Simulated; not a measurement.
# Pb2, PBE: a self-consistent calculation at fixed positions

Program: an electronic-structure code (development build), plane waves with its own PAW datasets. The system is an isolated atom, molecule or cluster in a periodic box.

## Input

Lengths are in Å, energies in eV and positions fractional. Keys for the starting density, mixing and convergence are left out.

```yaml
crystal:
  lattice:
    - [12.399062, 0.0, 0.0]
    - [0.0, 12.399062, 0.0]
    - [0.0, 0.0, 12.399062]
  atoms:
    - { symbol: Pb, position: [0.5, 0.5, 0.401094757], spin: 2.0 }
    - { symbol: Pb, position: [0.5, 0.5, 0.598905243] }
kpoints:
  mp_grid: { grid: [1, 1, 1], shift: [0.0, 0.0, 0.0] }
magnetization:
  spin_polarized: true
scf:
  occupations: { method: gaussian, width: 0.0171 }
hamiltonian:
  pseudopotentials: { kind: paw }
  xc: pbe
basis:
  ecutwfc: 420
```

## Result

- Free energy: -23808.4592 eV per cell, -11904.2296 eV per atom (its zero depends on the PAW datasets)
- Energy extrapolated to zero smearing: -23808.4592 eV per cell
- Valence electrons: 28
- k-points at the start of the run: 1 (the crystal's symmetry wasn't imposed)
- Spin: collinear
- Total spin moment of the cell: about 2.0 μB

Electrons near each atom are the smooth valence density's integral over a sphere (radii in Å: Pb 1.40). The spheres may overlap, only waves up to 11 Å⁻¹ are summed, and the values aren't ionic charges. The spin moments are the program's own, from other spheres that don't overlap.

| Atom | Electrons | Spin moment, μB |
|---|---|---|
| Pb 1 | 12.10 | 0.18 |
| Pb 2 | 12.10 | 0.18 |

Long-wave Fourier components of the smooth valence density, as its integral over the cell times exp(-iG·r), in electrons:

| h k l | d, Å | Re | Im |
|---|---|---|---|
| 0 0 1 | 12.399 | -21.8 | 0.00 |
| 0 1 0 | 12.399 | -26.7 | 0.00 |
| 1 0 0 | 12.399 | -26.7 | 0.00 |
| 0 1 1 | 8.768 | 20.8 | 0.00 |
| 0 1 -1 | 8.768 | 20.8 | 0.00 |
| 1 0 1 | 8.768 | 20.8 | 0.00 |
| 1 0 -1 | 8.768 | 20.8 | 0.00 |
| 1 1 0 | 8.768 | 25.4 | 0.00 |
| 1 -1 0 | 8.768 | 25.7 | 0.00 |
| 1 1 1 | 7.159 | -19.9 | 0.00 |
| 1 1 -1 | 7.159 | -19.9 | 0.00 |
| 1 -1 1 | 7.159 | -20.1 | 0.00 |
| 1 -1 -1 | 7.159 | -20.1 | 0.00 |
| 0 0 2 | 6.199 | 7.76 | 0.00 |

This state isn't known to be the ground state.
